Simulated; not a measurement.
# Cs2PtCl6, RPBE: a self-consistent calculation at fixed positions

Program: an electronic-structure code (development build), plane waves with its own PAW datasets. The cell matches entry 1010402 of the Crystallography Open Database, at 0.997 times its volume per atom.

## Input

Lengths are in Å, energies in eV and positions fractional. Keys for the starting density, mixing and convergence are left out.

```yaml
crystal:
  lattice:
    - [0.0, 5.087764, 5.087764]
    - [5.087764, 0.0, 5.087764]
    - [5.087764, 5.087764, 0.0]
  atoms:
    - { symbol: Cs, position: [0.25, 0.25, 0.25] }
    - { symbol: Cs, position: [0.75, 0.75, 0.75] }
    - { symbol: Pt, position: [0.0, 0.0, 0.0] }
    - { symbol: Cl, position: [0.76, 0.24, 0.24] }
    - { symbol: Cl, position: [0.24, 0.76, 0.24] }
    - { symbol: Cl, position: [0.24, 0.76, 0.76] }
    - { symbol: Cl, position: [0.76, 0.24, 0.76] }
    - { symbol: Cl, position: [0.24, 0.24, 0.76] }
    - { symbol: Cl, position: [0.76, 0.76, 0.24] }
kpoints:
  mp_grid: { grid: [3, 3, 3], shift: [0.0, 0.0, 0.0] }
magnetization:
  spin_polarized: false
scf:
  occupations: { method: fermi_dirac }
  lower_state_search: "off"
hamiltonian:
  pseudopotentials: { kind: paw }
  xc: rpbe
basis:
  ecutwfc: 420
```

## Result

- Free energy: -30407.8936 eV per cell, -3378.6548 eV per atom (its zero depends on the PAW datasets)
- Energy extrapolated to zero smearing: -30407.8933 eV per cell
- Valence electrons: 78
- k-points at the start of the run: 4
- Spin: not polarised

Electrons near each atom are the smooth valence density's integral over a sphere (radii in Å: Cs 1.40, Pt 1.40, Cl 1.28). The spheres may overlap, only waves up to 11 Å⁻¹ are summed, and the values aren't ionic charges.

| Atom | Electrons |
|---|---|
| Cs 1 | 6.71 |
| Cs 2 | 6.71 |
| Pt 3 | 16.78 |
| Cl 4 | 6.18 |
| Cl 5 | 6.18 |
| Cl 6 | 6.18 |
| Cl 7 | 6.18 |
| Cl 8 | 6.18 |
| Cl 9 | 6.18 |

Long-wave Fourier components of the smooth valence density, as its integral over the cell times exp(-iG·r), in electrons:

| h k l | d, Å | Re | Im |
|---|---|---|---|
| 0 0 1 | 5.875 | 17.7 | 0.00 |
| 0 1 0 | 5.875 | 17.7 | 0.00 |
| 1 0 0 | 5.875 | 17.7 | 0.00 |
| 1 1 1 | 5.875 | 17.7 | 0.00 |
| 0 1 1 | 5.088 | 14.0 | 0.00 |
| 1 0 1 | 5.088 | 14.0 | 0.00 |
| 1 1 0 | 5.088 | 14.0 | 0.00 |
| 0 1 -1 | 3.598 | 11.8 | 0.00 |
| 1 0 -1 | 3.598 | 11.8 | 0.00 |
| 1 1 2 | 3.598 | 11.8 | 0.00 |
| 1 2 1 | 3.598 | 11.8 | 0.00 |
| 1 -1 0 | 3.598 | 11.8 | 0.00 |
| 2 1 1 | 3.598 | 11.8 | 0.00 |
| 0 1 2 | 3.068 | 10.5 | 0.00 |

This state isn't known to be the ground state.
